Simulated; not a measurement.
# YAu3, PBE: a self-consistent calculation at fixed positions

Program: an electronic-structure code (development build), plane waves with its own PAW datasets. The cell is a known structure type with other elements put in, at an estimated volume, with no exact symmetry. It was generated, and needn't be a real material.

## Input

Lengths are in Å, energies in eV and positions fractional. Keys for the starting density, mixing and convergence are left out.

```yaml
crystal:
  lattice:
    - [4.46462205, 0.00117117, -0.03048344]
    - [0.00117117, 4.46636023, 0.01192944]
    - [-0.03048344, 0.01192944, 4.4332625]
  atoms:
    - { symbol: "Y", position: [0.944723, 0.990626, 0.990544] }
    - { symbol: Au, position: [0.007611, 0.508343, 0.467514] }
    - { symbol: Au, position: [0.524417, 0.025642, 0.460113] }
    - { symbol: Au, position: [0.463591, 0.491423, 0.002272] }
kpoints:
  mp_grid: { grid: [4, 4, 4], shift: [0.5, 0.0, 0.5] }
magnetization:
  spin_polarized: false
scf:
  occupations: { method: fermi_dirac }
  lower_state_search: "off"
hamiltonian:
  pseudopotentials: { kind: paw }
  xc: pbe
basis:
  ecutwfc: 420
```

## Result

- Free energy: -43298.6086 eV per cell, -10824.6521 eV per atom (its zero depends on the PAW datasets)
- Energy extrapolated to zero smearing: -43298.5639 eV per cell
- Valence electrons: 68
- k-points at the start of the run: 32
- Spin: not polarised

Electrons near each atom are the smooth valence density's integral over a sphere (radii in Å: Y 1.40, Au 1.40). The spheres may overlap, only waves up to 11 Å⁻¹ are summed, and the values aren't ionic charges.

| Atom | Electrons |
|---|---|
| Y 1 | 8.78 |
| Au 2 | 17.76 |
| Au 3 | 17.79 |
| Au 4 | 17.77 |

Long-wave Fourier components of the smooth valence density, as its integral over the cell times exp(-iG·r), in electrons:

| h k l | d, Å | Re | Im |
|---|---|---|---|
| 0 1 0 | 4.466 | -7.91 | -1.99 |
| 1 0 0 | 4.464 | -7.64 | 0.74 |
| 0 0 1 | 4.433 | -6.98 | -6.59 |
| 1 0 -1 | 3.167 | -7.25 | -3.17 |
| 1 1 0 | 3.158 | -7.00 | 10.6 |
| 1 -1 0 | 3.156 | -7.15 | 3.59 |
| 0 1 1 | 3.155 | -6.84 | 0.86 |
| 0 1 -1 | 3.138 | -6.06 | 0.96 |
| 1 0 1 | 3.124 | -6.77 | -1.21 |
| 1 -1 -1 | 2.588 | 33.7 | -1.58 |
| 1 1 -1 | 2.579 | 31.7 | -4.00 |
| 1 1 1 | 2.565 | 33.3 | 4.98 |
| 1 -1 1 | 2.555 | 33.1 | 7.63 |
| 0 2 0 | 2.233 | 28.0 | -2.21 |

This state isn't known to be the ground state.
